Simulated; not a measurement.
# TbS2Rb, PBEsol with spin-orbit coupling: a self-consistent calculation at fixed positions

Program: an electronic-structure code (development build), plane waves with its own PAW datasets. The cell is strained, with displaced atoms. It was generated, and needn't be a real material.

## Input

Lengths are in Å, energies in eV and positions fractional. Keys for the starting density, mixing and convergence are left out.

```yaml
crystal:
  lattice:
    - [2.103582, 3.541895, 0.077336]
    - [-2.107229, 3.544001, -0.014098]
    - [-1.935142, 1.250263, 7.791677]
  atoms:
    - { symbol: Tb, position: [0.484952, 0.025849, 0.490692], spin: 6, spin_axis: [-0.23817, 0.15388, 0.95896] }
    - { symbol: S, position: [0.226284, 0.468356, 0.721988] }
    - { symbol: S, position: [0.8717, 0.417502, 0.317028] }
    - { symbol: Rb, position: [0.980748, 0.010655, 0.008157] }
kpoints:
  mp_grid: { grid: [5, 5, 3], shift: [0.5, 0.5, 0.5] }
magnetization:
  noncollinear: true
  spin_orbit: true
scf:
  occupations: { method: methfessel_paxton, width: 0.1999 }
hamiltonian:
  pseudopotentials: { kind: paw_fr }
  xc: pbesol
basis:
  ecutwfc: 420
```

## Result

- Free energy: -14841.9924 eV per cell, -3710.4981 eV per atom (its zero depends on the PAW datasets)
- Energy extrapolated to zero smearing: -14841.9873 eV per cell
- Valence electrons: 40
- k-points at the start of the run: 75
- Spin: spinor wavefunctions
- Total spin moment of the cell: about (3.2, 2.5, 4.2) μB

Electrons near each atom are the smooth valence density's integral over a sphere (radii in Å: Tb 1.40, S 1.32, Rb 1.40). The spheres may overlap, only waves up to 11 Å⁻¹ are summed, and the values aren't ionic charges. The spin moments are the program's own, under a smooth weight round each atom that overlaps its neighbours', so an atom can show some of a neighbour's spin and they needn't add up to the total.

| Atom | Electrons | Spin moment (x, y, z), μB |
|---|---|---|
| Tb 1 | 16.68 | 3.07, 2.41, 4.02 |
| S 2 | 5.24 | 0.01, 0.01, 0.02 |
| S 3 | 5.39 | 0.02, 0.01, 0.02 |
| Rb 4 | 7.48 | 0.00, 0.00, 0.00 |

Long-wave Fourier components of the smooth valence density, as its integral over the cell times exp(-iG·r), in electrons:

| h k l | d, Å | Re | Im |
|---|---|---|---|
| 0 0 1 | 7.820 | -12.6 | -0.93 |
| 0 0 2 | 3.910 | 12.8 | 2.57 |
| 1 0 0 | 3.598 | -4.82 | -1.57 |
| 0 1 1 | 3.563 | -6.85 | 1.00 |
| 1 1 0 | 3.494 | -9.74 | 1.02 |
| 0 1 0 | 3.487 | 11.3 | -4.77 |
| 1 0 -1 | 3.411 | 11.0 | 2.54 |
| 1 1 1 | 3.408 | 12.0 | 0.30 |
| 1 0 1 | 3.143 | 19.9 | 0.33 |
| 0 1 2 | 3.042 | 20.7 | -0.68 |
| 1 1 -1 | 3.009 | 20.9 | -0.07 |
| 0 1 -1 | 2.907 | -4.97 | 3.48 |
| 1 1 2 | 2.852 | -3.47 | -1.46 |
| 1 0 -2 | 2.802 | -6.54 | 1.01 |

This state isn't known to be the ground state. An open f shell has many self-consistent states, and a run often ends in a higher one.
